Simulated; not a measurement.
# AsBO4, a composed functional: a self-consistent calculation at fixed positions

Program: an electronic-structure code (development build), plane waves with its own PAW datasets. The cell is strained, with displaced atoms. It was generated, and needn't be a real material.

## Input

Lengths are in Å, energies in eV and positions fractional. Keys for the starting density, mixing and convergence are left out.

```yaml
crystal:
  lattice:
    - [-0.102871, 4.308034, -0.032302]
    - [4.482036, -0.102871, -0.016318]
    - [2.20202, 2.127203, -3.31562]
  atoms:
    - { symbol: As, position: [0.001148, 0.009525, 0.997626] }
    - { symbol: B, position: [0.755265, 0.255769, 0.496334] }
    - { symbol: O, position: [0.408074, 0.297594, 0.72089] }
    - { symbol: O, position: [0.699339, 0.116805, 0.281187] }
    - { symbol: O, position: [0.880982, 0.985759, 0.719459] }
    - { symbol: O, position: [0.030507, 0.606197, 0.274935] }
kpoints:
  mp_grid: { grid: [3, 3, 4], shift: [0, 0, 0] }
magnetization:
  spin_polarized: false
scf:
  occupations: { method: fermi_dirac }
hamiltonian:
  pseudopotentials: { kind: paw }
  xc:
    exchange: pbe
    correlation: pbe
    exx: [{ coeff: 0.399, omega: 0.905 }, { coeff: 0.031 }]
basis:
  ecutwfc: 420
```

## Result

The hybrid ran on the mesh above. Its free energy and density were then corrected to a 5×5×6 mesh, by adding the change that a PBE run showed between the two meshes.

- Free energy: -7280.9199 eV per cell, -1213.4866 eV per atom (its zero depends on the PAW datasets)
- Valence electrons: 42
- k-points at the start of the run: 19
- Spin: not polarised

Electrons near each atom are the smooth valence density's integral over a sphere (radii in Å: As 1.40, B 1.15, O 0.95). The spheres may overlap, only waves up to 11 Å⁻¹ are summed, and the values aren't ionic charges.

| Atom | Electrons |
|---|---|
| As 1 | 17.75 |
| B 2 | 5.14 |
| O 3 | 6.11 |
| O 4 | 6.03 |
| O 5 | 6.06 |
| O 6 | 5.99 |

Long-wave Fourier components of the smooth valence density, as its integral over the cell times exp(-iG·r), in electrons:

| h k l | d, Å | Re | Im |
|---|---|---|---|
| 0 1 1 | 3.716 | 14.1 | 5.63 |
| 0 1 0 | 3.689 | 14.1 | -6.67 |
| 1 0 1 | 3.628 | 13.4 | -6.07 |
| 1 0 0 | 3.577 | 13.5 | 5.73 |
| 0 0 1 | 3.291 | 5.59 | 0.13 |
| 1 -1 0 | 3.179 | 7.95 | 0.56 |
| 1 1 1 | 3.033 | 8.32 | -0.35 |
| 1 -1 1 | 2.293 | 9.02 | 12.4 |
| 1 -1 -1 | 2.280 | 8.51 | -11.7 |
| 1 1 2 | 2.248 | 8.33 | -12.3 |
| 0 2 1 | 2.239 | -1.16 | -0.78 |
| 1 1 0 | 2.213 | 8.97 | 11.3 |
| 2 0 1 | 2.152 | -1.51 | 0.53 |
| 0 1 2 | 1.976 | 4.55 | 1.32 |

This state isn't known to be the ground state.
